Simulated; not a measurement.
# C3OH6, PBEsol: a self-consistent calculation at fixed positions

Program: an electronic-structure code (development build), plane waves with its own PAW datasets. The system is an isolated atom, molecule or cluster in a periodic box.

## Input

Lengths are in Å, energies in eV and positions fractional. Keys for the starting density, mixing and convergence are left out.

```yaml
crystal:
  lattice:
    - [14.438599, 0.0, 0.0]
    - [0.0, 13.632998, 0.0]
    - [0.0, 0.0, 14.996702]
  atoms:
    - { symbol: C, position: [0.448747721, 0.439189905, 0.567018041] }
    - { symbol: C, position: [0.513488426, 0.490162689, 0.510280737] }
    - { symbol: O, position: [0.611282806, 0.497264074, 0.530367209] }
    - { symbol: C, position: [0.473679962, 0.541897164, 0.426208438] }
    - { symbol: H, position: [0.388717194, 0.43966267, 0.555735599] }
    - { symbol: H, position: [0.482649583, 0.411687262, 0.625748948] }
    - { symbol: H, position: [0.608737758, 0.532072053, 0.582515145] }
    - { symbol: H, position: [0.418404949, 0.588312738, 0.436138722] }
    - { symbol: H, position: [0.522984625, 0.579028517, 0.393034149] }
    - { symbol: H, position: [0.444073078, 0.489388244, 0.374251052] }
kpoints:
  mp_grid: { grid: [1, 1, 1], shift: [0.0, 0.0, 0.0] }
magnetization:
  spin_polarized: false
scf:
  occupations: { method: gaussian, width: 0.0149 }
  lower_state_search: "off"
hamiltonian:
  pseudopotentials: { kind: paw }
  xc: pbesol
basis:
  ecutwfc: 420
```

## Result

- Free energy: -1392.2495 eV per cell, -139.2250 eV per atom (its zero depends on the PAW datasets)
- Energy extrapolated to zero smearing: -1392.2495 eV per cell
- Valence electrons: 24
- k-points at the start of the run: 1
- Spin: not polarised

Electrons near each atom are the smooth valence density's integral over a sphere (radii in Å: C 1.06, O 0.95, H 0.66). The spheres may overlap, only waves up to 11 Å⁻¹ are summed, and the values aren't ionic charges.

| Atom | Electrons |
|---|---|
| C 1 | 4.63 |
| C 2 | 4.42 |
| O 3 | 5.95 |
| C 4 | 4.70 |
| H 5 | 1.17 |
| H 6 | 0.88 |
| H 7 | 1.20 |
| H 8 | 0.94 |
| H 9 | 0.98 |
| H 10 | 0.80 |

Long-wave Fourier components of the smooth valence density, as its integral over the cell times exp(-iG·r), in electrons:

| h k l | d, Å | Re | Im |
|---|---|---|---|
| 0 0 1 | 14.997 | -21.7 | 1.02 |
| 1 0 0 | 14.439 | -21.2 | 1.52 |
| 0 1 0 | 13.633 | -22.5 | -0.64 |
| 1 0 1 | 10.401 | 18.2 | -2.34 |
| 1 0 -1 | 10.401 | 19.8 | -1.12 |
| 0 1 1 | 10.088 | 22.3 | -0.37 |
| 0 1 -1 | 10.088 | 18.5 | 1.52 |
| 1 1 0 | 9.913 | 19.4 | -1.17 |
| 1 -1 0 | 9.913 | 20.2 | -2.26 |
| 1 1 1 | 8.269 | -18.5 | 1.54 |
| 1 1 -1 | 8.269 | -16.6 | 1.28 |
| 1 -1 1 | 8.269 | -15.6 | 3.35 |
| 1 -1 -1 | 8.269 | -20.8 | 1.42 |
| 0 0 2 | 7.498 | 15.7 | -2.17 |

This state isn't known to be the ground state.
